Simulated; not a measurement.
# Fe4Si2O8, PBE +U: a self-consistent calculation at fixed positions

Program: an electronic-structure code (development build), plane waves with its own PAW datasets. The cell matches entry 9005822 of the Crystallography Open Database, at 1.025 times its volume per atom.

## Input

Lengths are in Å, energies in eV and positions fractional. Keys for the starting density, mixing and convergence are left out.

```yaml
crystal:
  lattice:
    - [0.0, 4.15250083, 4.15250083]
    - [4.15250083, 0.0, 4.15250083]
    - [4.15250083, 4.15250083, 0.0]
  atoms:
    - { symbol: Fe, position: [0.625, 0.625, 0.625], spin: 4.0 }
    - { symbol: Fe, position: [0.125, 0.625, 0.625], spin: -4.0 }
    - { symbol: Fe, position: [0.625, 0.625, 0.125], spin: 4.0 }
    - { symbol: Fe, position: [0.625, 0.125, 0.625], spin: -4.0 }
    - { symbol: Si, position: [0.0, 0.0, 0.0], spin: 0.0 }
    - { symbol: Si, position: [0.25, 0.25, 0.25], spin: 0.0 }
    - { symbol: O, position: [0.3658, 0.3658, 0.3658], spin: 0.0 }
    - { symbol: O, position: [0.3474, 0.8842, 0.8842], spin: 0.0 }
    - { symbol: O, position: [0.3658, 0.3658, 0.9026], spin: 0.0 }
    - { symbol: O, position: [0.8842, 0.3474, 0.8842], spin: 0.0 }
    - { symbol: O, position: [0.9026, 0.3658, 0.3658], spin: 0.0 }
    - { symbol: O, position: [0.8842, 0.8842, 0.8842], spin: 0.0 }
    - { symbol: O, position: [0.3658, 0.9026, 0.3658], spin: 0.0 }
    - { symbol: O, position: [0.8842, 0.8842, 0.3474], spin: 0.0 }
kpoints:
  mp_grid: { grid: [4, 4, 4], shift: [0.0, 0.0, 0.0] }
magnetization:
  spin_polarized: true
scf:
  occupations: { method: fermi_dirac }
  lower_state_search: "off"
hamiltonian:
  pseudopotentials: { kind: paw }
  xc: pbe
  hubbard:
    projectors: all-electron-ortho-atomic
    sites: [{ species: Fe, l: d, u_eff: 5.77 }]
basis:
  ecutwfc: 420
```

## Result

- Free energy: -23731.7427 eV per cell, -1695.1245 eV per atom (its zero depends on the PAW datasets)
- Energy extrapolated to zero smearing: -23731.7427 eV per cell
- Valence electrons: 120
- k-points at the start of the run: 18
- Spin: collinear
- Total spin moment of the cell: about 0.0 μB

Electrons near each atom are the smooth valence density's integral over a sphere (radii in Å: Fe 1.40, Si 1.40, O 0.95). The spheres may overlap, only waves up to 11 Å⁻¹ are summed, and the values aren't ionic charges. The spin moments are the program's own, from other spheres that don't overlap.

| Atom | Electrons | Spin moment, μB |
|---|---|---|
| Fe 1 | 15.36 | 3.50 |
| Fe 2 | 15.36 | -3.50 |
| Fe 3 | 15.36 | 3.50 |
| Fe 4 | 15.36 | -3.50 |
| Si 5 | 6.57 | 0.00 |
| Si 6 | 6.57 | 0.00 |
| O 7 | 5.84 | -0.02 |
| O 8 | 5.84 | 0.02 |
| O 9 | 5.84 | -0.02 |
| O 10 | 5.84 | 0.02 |
| O 11 | 5.84 | 0.02 |
| O 12 | 5.84 | -0.02 |
| O 13 | 5.84 | 0.02 |
| O 14 | 5.84 | -0.02 |

Long-wave Fourier components of the smooth valence density, as its integral over the cell times exp(-iG·r), in electrons:

| h k l | d, Å | Re | Im |
|---|---|---|---|
| 0 0 1 | 4.795 | -14.4 | 14.4 |
| 0 1 0 | 4.795 | -14.4 | 14.4 |
| 1 0 0 | 4.795 | -14.4 | 14.4 |
| 1 1 1 | 4.795 | -14.4 | -14.4 |
| 0 1 -1 | 2.936 | 2.31 | 0.00 |
| 1 0 -1 | 2.936 | 2.31 | 0.00 |
| 1 1 2 | 2.936 | 2.29 | 0.00 |
| 1 2 1 | 2.936 | 2.31 | 0.00 |
| 1 -1 0 | 2.936 | 2.29 | 0.00 |
| 2 1 1 | 2.936 | 2.31 | 0.00 |
| 0 1 2 | 2.504 | 15.4 | 15.4 |
| 0 2 1 | 2.504 | 15.4 | 15.4 |
| 1 0 2 | 2.504 | 15.4 | 15.4 |
| 1 2 2 | 2.504 | 15.4 | -15.4 |

This state isn't known to be the ground state.
